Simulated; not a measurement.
# TaF3AgTl2Ti, a composed functional: a self-consistent calculation at fixed positions

Program: an electronic-structure code (development build), plane waves with its own PAW datasets. The cell is a stack of two films. It was generated, and needn't be a real material.

## Input

Lengths are in Å, energies in eV and positions fractional. Keys for the starting density, mixing and convergence are left out.

```yaml
crystal:
  lattice:
    - [4.905974, -0.084682, 0.003213]
    - [0.070682, -4.021385, 0.111196]
    - [0.005031, -0.208568, 7.484715]
  atoms:
    - { symbol: Ta, position: [0.771881, 0.868839, 0.280674] }
    - { symbol: F, position: [0.516967, 0.86012, 0.094135] }
    - { symbol: F, position: [0.770647, 0.3537, 0.295282] }
    - { symbol: F, position: [0.024224, 0.854405, 0.100926] }
    - { symbol: Ag, position: [0.171121, 0.040923, 0.818346] }
    - { symbol: Tl, position: [0.676677, 0.064853, 0.570974] }
    - { symbol: Tl, position: [0.169727, 0.551387, 0.571078] }
    - { symbol: Ti, position: [0.654604, 0.568216, 0.817105] }
kpoints:
  mp_grid: { grid: [4, 5, 3], shift: [0.5, 0.5, 0.0] }
magnetization:
  spin_polarized: false
scf:
  occupations: { method: fermi_dirac }
  lower_state_search: "off"
hamiltonian:
  pseudopotentials: { kind: paw }
  xc: { exchange: r2scan, correlation: pbesol }
basis:
  ecutwfc: 500
```

## Result

- Free energy: -45452.3655 eV per cell, -5681.5457 eV per atom (its zero depends on the PAW datasets)
- Energy extrapolated to zero smearing: -45452.2474 eV per cell
- Valence electrons: 91
- k-points at the start of the run: 30
- Spin: not polarised

Electrons near each atom are the smooth valence density's integral over a sphere (radii in Å: Ta 1.40, F 0.96, Ag 1.40, Tl 1.40, Ti 1.40). The spheres may overlap, only waves up to 11 Å⁻¹ are summed, and the values aren't ionic charges.

| Atom | Electrons |
|---|---|
| Ta 1 | 12.01 |
| F 2 | 6.81 |
| F 3 | 6.88 |
| F 4 | 6.84 |
| Ag 5 | 18.12 |
| Tl 6 | 11.81 |
| Tl 7 | 11.45 |
| Ti 8 | 10.61 |

Long-wave Fourier components of the smooth valence density, as its integral over the cell times exp(-iG·r), in electrons:

| h k l | d, Å | Re | Im |
|---|---|---|---|
| 0 0 1 | 7.476 | -2.29 | 10.7 |
| 1 0 0 | 4.904 | 4.75 | 9.37 |
| 1 0 -1 | 4.101 | -19.1 | -6.35 |
| 1 0 1 | 4.100 | 19.2 | -6.45 |
| 0 1 0 | 4.015 | 16.0 | 10.2 |
| 0 0 2 | 3.738 | -13.0 | -0.96 |
| 0 1 1 | 3.622 | 15.9 | 7.68 |
| 0 1 -1 | 3.458 | 2.06 | 8.35 |
| 1 1 0 | 3.161 | 2.19 | -4.02 |
| 1 -1 0 | 3.055 | 4.62 | -2.82 |
| 1 0 -2 | 2.973 | -1.33 | -8.97 |
| 1 0 2 | 2.973 | -4.30 | -5.09 |
| 1 1 1 | 2.958 | 15.9 | -16.8 |
| 1 -1 -1 | 2.871 | 6.51 | -21.4 |

This state isn't known to be the ground state.
